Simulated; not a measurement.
# HAgTe2, PBE: a self-consistent calculation at fixed positions

Program: an electronic-structure code (development build), plane waves with its own PAW datasets. The cell is a known structure type with other elements put in, at an estimated volume. It was generated, and needn't be a real material.

## Input

Lengths are in Å, energies in eV and positions fractional. Keys for the starting density, mixing and convergence are left out.

```yaml
crystal:
  lattice:
    - [3.894154, 0.0, 0.0]
    - [-1.947077, 3.372438, 0.0]
    - [-1.947077, 1.124143, 6.328]
  atoms:
    - { symbol: H, position: [0.5, 0.5, 0.5] }
    - { symbol: Ag, position: [0.0, 0.0, 0.0] }
    - { symbol: Te, position: [0.25, 0.75, 0.75] }
    - { symbol: Te, position: [0.75, 0.25, 0.25] }
kpoints:
  mp_grid: { grid: [5, 5, 3], shift: [0.0, 0.0, 0.5] }
magnetization:
  spin_polarized: false
scf:
  occupations: { method: fermi_dirac }
  lower_state_search: "off"
hamiltonian:
  pseudopotentials: { kind: paw }
  xc: pbe
basis:
  ecutwfc: 420
```

## Result

- Free energy: -21564.3567 eV per cell, -5391.0892 eV per atom (its zero depends on the PAW datasets)
- Energy extrapolated to zero smearing: -21564.3230 eV per cell
- Valence electrons: 52
- k-points at the start of the run: 24
- Spin: not polarised

Electrons near each atom are the smooth valence density's integral over a sphere (radii in Å: H 0.66, Ag 1.40, Te 1.40). The spheres may overlap, only waves up to 11 Å⁻¹ are summed, and the values aren't ionic charges.

| Atom | Electrons |
|---|---|
| H 1 | 0.47 |
| Ag 2 | 18.26 |
| Te 3 | 14.00 |
| Te 4 | 14.00 |

Long-wave Fourier components of the smooth valence density, as its integral over the cell times exp(-iG·r), in electrons:

| h k l | d, Å | Re | Im |
|---|---|---|---|
| 0 0 1 | 6.328 | 16.2 | 0.00 |
| 0 1 0 | 3.321 | 12.8 | 0.00 |
| 1 0 0 | 3.321 | 12.8 | 0.00 |
| 1 -1 -1 | 3.321 | 12.8 | 0.00 |
| 1 0 -1 | 3.178 | -5.83 | 0.00 |
| 1 -1 0 | 3.178 | -5.84 | 0.00 |
| 0 1 1 | 3.178 | -5.83 | 0.00 |
| 0 0 2 | 3.164 | -5.81 | 0.00 |
| 0 1 -1 | 2.749 | 29.5 | 0.00 |
| 1 0 1 | 2.749 | 29.5 | 0.00 |
| 1 -1 -2 | 2.749 | 29.5 | 0.00 |
| 0 1 2 | 2.521 | 10.3 | 0.00 |
| 1 0 -2 | 2.521 | 10.3 | 0.00 |
| 1 -1 1 | 2.521 | 10.3 | 0.00 |

This state isn't known to be the ground state.
